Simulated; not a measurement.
# CuReO2, a composed functional: a self-consistent calculation at fixed positions

Program: an electronic-structure code (development build), plane waves with its own PAW datasets. The cell is a known structure type with other elements put in, then strained and with its atoms displaced. It was generated, and needn't be a real material.

## Input

Lengths are in Å, energies in eV and positions fractional. Keys for the starting density, mixing and convergence are left out.

```yaml
crystal:
  lattice:
    - [0.789142, -3.002288, 0.000967]
    - [0.001752, 1.605995, -2.665754]
    - [5.316693, 2.999799, -0.0065]
  atoms:
    - { symbol: Cu, position: [0.011409, 0.035199, 0.98] }
    - { symbol: Re, position: [0.586762, 0.611867, 0.482969] }
    - { symbol: O, position: [0.141394, 0.871442, 0.332347] }
    - { symbol: O, position: [0.891451, 0.113941, 0.672117] }
kpoints:
  mp_grid: { grid: [4, 4, 2], shift: [0, 0, 0] }
magnetization:
  spin_polarized: false
scf:
  occupations: { method: fermi_dirac }
hamiltonian:
  pseudopotentials: { kind: paw }
  xc:
    exchange: pbe
    correlation: pbe
    exx: { coeff: 0.339, omega: 0.297 }
basis:
  ecutwfc: 420
```

## Result

The hybrid ran on the mesh above. Its free energy and density were then corrected to a 7×7×3 mesh, by adding the change that a PBE run showed between the two meshes.

- Free energy: -18622.9220 eV per cell, -4655.7305 eV per atom (its zero depends on the PAW datasets)
- Valence electrons: 46
- k-points at the start of the run: 20
- Spin: not polarised

Electrons near each atom are the smooth valence density's integral over a sphere (radii in Å: Cu 1.40, Re 1.40, O 0.95). The spheres may overlap, only waves up to 11 Å⁻¹ are summed, and the values aren't ionic charges.

| Atom | Electrons |
|---|---|
| Cu 1 | 18.78 |
| Re 2 | 14.45 |
| O 3 | 5.95 |
| O 4 | 5.88 |

Long-wave Fourier components of the smooth valence density, as its integral over the cell times exp(-iG·r), in electrons:

| h k l | d, Å | Re | Im |
|---|---|---|---|
| 0 0 1 | 5.835 | -0.37 | 0.95 |
| 0 0 2 | 2.917 | 17.0 | 5.42 |
| 0 1 0 | 2.665 | 13.9 | 1.93 |
| 1 -1 -1 | 2.660 | 13.5 | -1.04 |
| 1 0 0 | 2.659 | 13.3 | 2.21 |
| 0 1 1 | 2.578 | 21.3 | -5.14 |
| 1 -1 0 | 2.572 | 20.3 | 3.11 |
| 1 0 -1 | 2.571 | 20.9 | -7.04 |
| 0 1 -1 | 2.295 | 9.01 | -8.92 |
| 1 0 1 | 2.292 | 11.2 | -1.07 |
| 1 -1 -2 | 2.292 | 12.5 | -0.86 |
| 0 1 2 | 2.137 | 0.99 | 2.77 |
| 1 -1 1 | 2.134 | 1.06 | 2.93 |
| 1 0 -2 | 2.132 | 1.43 | 0.11 |

This state isn't known to be the ground state.
